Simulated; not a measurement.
# Fe2Ti2O6, PBE: a self-consistent calculation at fixed positions

Program: an electronic-structure code (development build), plane waves with its own PAW datasets. The cell matches entry 9006335 of the Crystallography Open Database, at 0.986 times its volume per atom.

## Input

Lengths are in Å, energies in eV and positions fractional. Keys for the starting density, mixing and convergence are left out.

```yaml
crystal:
  lattice:
    - [2.549983, 4.416698, 0.0]
    - [-2.549983, 4.416698, 0.0]
    - [0.0, -2.944465, 4.565804]
  atoms:
    - { symbol: Fe, position: [0.2871, 0.2871, 0.8613] }
    - { symbol: Fe, position: [0.7871, 0.7871, 0.3613] }
    - { symbol: Ti, position: [0.0, 0.0, 0.0] }
    - { symbol: Ti, position: [0.5, 0.5, 0.5] }
    - { symbol: O, position: [0.109, 0.3638, 0.1923] }
    - { symbol: O, position: [0.7195, 0.109, 0.1923] }
    - { symbol: O, position: [0.3638, 0.7195, 0.1923] }
    - { symbol: O, position: [0.2195, 0.8638, 0.6923] }
    - { symbol: O, position: [0.8638, 0.609, 0.6923] }
    - { symbol: O, position: [0.609, 0.2195, 0.6923] }
kpoints:
  mp_grid: { grid: [4, 4, 4], shift: [0.0, 0.0, 0.0] }
magnetization:
  spin_polarized: false
scf:
  occupations: { method: fermi_dirac }
  lower_state_search: "off"
hamiltonian:
  pseudopotentials: { kind: paw }
  xc: pbe
basis:
  ecutwfc: 420
```

## Result

- Free energy: -17369.9713 eV per cell, -1736.9971 eV per atom (its zero depends on the PAW datasets)
- Energy extrapolated to zero smearing: -17369.9169 eV per cell
- Valence electrons: 92
- k-points at the start of the run: 13
- Spin: not polarised

Electrons near each atom are the smooth valence density's integral over a sphere (radii in Å: Fe 1.40, Ti 1.40, O 0.95). The spheres may overlap, only waves up to 11 Å⁻¹ are summed, and the values aren't ionic charges.

| Atom | Electrons |
|---|---|
| Fe 1 | 15.72 |
| Fe 2 | 15.72 |
| Ti 3 | 11.99 |
| Ti 4 | 11.99 |
| O 5 | 5.72 |
| O 6 | 5.72 |
| O 7 | 5.72 |
| O 8 | 5.72 |
| O 9 | 5.72 |
| O 10 | 5.72 |

Long-wave Fourier components of the smooth valence density, as its integral over the cell times exp(-iG·r), in electrons:

| h k l | d, Å | Re | Im |
|---|---|---|---|
| 0 1 -1 | 3.712 | -2.39 | -13.4 |
| 1 0 -1 | 3.712 | -2.39 | -13.4 |
| 1 1 0 | 3.712 | -2.39 | 13.4 |
| 0 1 1 | 2.706 | 22.6 | -17.8 |
| 1 0 1 | 2.706 | 22.6 | -17.8 |
| 1 1 -2 | 2.706 | 22.6 | 17.8 |
| 1 -1 0 | 2.550 | 21.9 | 0.00 |
| 1 2 -1 | 2.550 | 21.9 | 0.00 |
| 2 1 -1 | 2.550 | 21.9 | 0.00 |
| 0 0 2 | 2.283 | -7.95 | 4.52 |
| 1 2 -2 | 2.226 | -15.6 | 5.96 |
| 1 -1 1 | 2.226 | 15.6 | 5.96 |
| 1 -1 -1 | 2.226 | -15.6 | 5.96 |
| 2 1 -2 | 2.226 | 15.6 | -5.96 |

This state isn't known to be the ground state.
